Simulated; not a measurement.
# NiO2H2, r2SCAN: a self-consistent calculation at fixed positions

Program: an electronic-structure code (development build), plane waves with its own PAW datasets. The cell is strained, with displaced atoms. It was generated, and needn't be a real material.

## Input

Lengths are in Å, energies in eV and positions fractional. Keys for the starting density, mixing and convergence are left out.

```yaml
crystal:
  lattice:
    - [3.054011, 0.007786, 0.008889]
    - [-1.520262, 2.595647, -0.031409]
    - [0.013094, -0.045866, 4.533746]
  atoms:
    - { symbol: Ni, position: [0.996411, 0.000256, 0.999899] }
    - { symbol: O, position: [0.341009, 0.665452, 0.209948] }
    - { symbol: O, position: [0.674368, 0.348372, 0.789252] }
    - { symbol: H, position: [0.326674, 0.667552, 0.456709] }
    - { symbol: H, position: [0.669687, 0.331573, 0.549515] }
kpoints:
  mp_grid: { grid: [7, 7, 4], shift: [0.0, 0.0, 0.0] }
magnetization:
  spin_polarized: false
scf:
  occupations: { method: fermi_dirac, width: 0.0237 }
  lower_state_search: "off"
hamiltonian:
  pseudopotentials: { kind: paw }
  xc: r2scan
basis:
  ecutwfc: 500
```

## Result

- Free energy: -7012.2931 eV per cell, -1402.4586 eV per atom (its zero depends on the PAW datasets)
- Energy extrapolated to zero smearing: -7012.2905 eV per cell
- Valence electrons: 32
- k-points at the start of the run: 99
- Spin: not polarised

Electrons near each atom are the smooth valence density's integral over a sphere (radii in Å: Ni 1.38, O 0.95, H 0.66). The spheres may overlap, only waves up to 11 Å⁻¹ are summed, and the values aren't ionic charges.

| Atom | Electrons |
|---|---|
| Ni 1 | 18.20 |
| O 2 | 5.77 |
| O 3 | 5.80 |
| H 4 | 0.76 |
| H 5 | 0.81 |

Long-wave Fourier components of the smooth valence density, as the integral over the cell of the density times exp(-iG·r), in electrons:

| h k l | d, Å | Re | Im |
|---|---|---|---|
| 0 0 1 | 4.533 | 16.9 | 0.04 |
| 1 0 0 | 2.639 | 8.24 | 0.48 |
| 1 -1 0 | 2.627 | 8.53 | 0.31 |
| 0 1 0 | 2.599 | 7.84 | 0.16 |
| 1 -1 1 | 2.288 | 17.6 | 0.27 |
| 1 0 -1 | 2.286 | 17.3 | 0.02 |
| 1 0 1 | 2.276 | 4.96 | 0.58 |
| 0 1 -1 | 2.275 | 5.08 | 0.29 |
| 0 0 2 | 2.267 | 5.89 | -0.04 |
| 1 -1 -1 | 2.258 | 4.91 | 0.33 |
| 0 1 1 | 2.235 | 16.8 | -0.22 |
| 1 -1 2 | 1.729 | 12.7 | 0.26 |
| 0 1 -2 | 1.726 | 9.66 | -0.04 |
| 1 0 -2 | 1.724 | 12.8 | -0.05 |

This state isn't known to be the ground state. Spin polarisation was switched off, and a magnetic state may lie much lower.
